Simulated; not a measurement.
# Tb2Mn4, PBE: a self-consistent calculation at fixed positions

Program: an electronic-structure code (development build), plane waves with its own PAW datasets. The cell is strained, with displaced atoms. It was generated, and needn't be a real material.

## Input

Lengths are in Å, energies in eV and positions fractional. Keys for the starting density, mixing and convergence are left out.

```yaml
crystal:
  lattice:
    - [-0.035939, 3.830912, 3.823068]
    - [3.81196, -0.0326, 3.81973]
    - [3.818541, 3.834155, -0.039182]
  atoms:
    - { symbol: Tb, position: [0.020138, 0.018822, 0.981482] }
    - { symbol: Tb, position: [0.223982, 0.233119, 0.245427] }
    - { symbol: Mn, position: [0.58974, 0.654173, 0.644052] }
    - { symbol: Mn, position: [0.115957, 0.633734, 0.616252] }
    - { symbol: Mn, position: [0.558094, 0.658951, 0.162963] }
    - { symbol: Mn, position: [0.624175, 0.108202, 0.665631] }
kpoints:
  mp_grid: { grid: [4, 4, 4], shift: [0.0, 0.0, 0.5] }
magnetization:
  spin_polarized: false
scf:
  occupations: { method: fermi_dirac }
  lower_state_search: "off"
hamiltonian:
  pseudopotentials: { kind: paw }
  xc: pbe
basis:
  ecutwfc: 420
```

## Result

- Free energy: -35469.9630 eV per cell, -5911.6605 eV per atom (its zero depends on the PAW datasets)
- Energy extrapolated to zero smearing: -35469.1034 eV per cell
- Valence electrons: 98
- k-points at the start of the run: 32
- Spin: not polarised

Electrons near each atom are the smooth valence density's integral over a sphere (radii in Å: Tb 1.40, Mn 1.40). The spheres may overlap, only waves up to 11 Å⁻¹ are summed, and the values aren't ionic charges.

| Atom | Electrons |
|---|---|
| Tb 1 | 16.95 |
| Tb 2 | 16.95 |
| Mn 3 | 14.34 |
| Mn 4 | 14.41 |
| Mn 5 | 14.42 |
| Mn 6 | 14.38 |

Long-wave Fourier components of the smooth valence density, as its integral over the cell times exp(-iG·r), in electrons:

| h k l | d, Å | Re | Im |
|---|---|---|---|
| 0 0 1 | 4.454 | -1.83 | 5.32 |
| 1 0 0 | 4.449 | -4.87 | -4.81 |
| 0 1 0 | 4.444 | 3.74 | 5.96 |
| 1 1 1 | 4.394 | -7.70 | -5.13 |
| 1 0 1 | 3.849 | -4.99 | -2.61 |
| 1 1 0 | 3.841 | 1.65 | -6.80 |
| 0 1 1 | 3.833 | 3.56 | -2.66 |
| 0 1 -1 | 2.731 | 21.7 | -7.10 |
| 1 0 -1 | 2.728 | 22.2 | -1.37 |
| 1 -1 0 | 2.726 | 18.8 | 10.1 |
| 2 1 1 | 2.706 | 19.2 | 2.00 |
| 1 1 2 | 2.705 | 20.5 | 5.16 |
| 1 2 1 | 2.698 | 20.1 | 2.12 |
| 1 -1 1 | 2.328 | 20.9 | -20.1 |

This state isn't known to be the ground state.
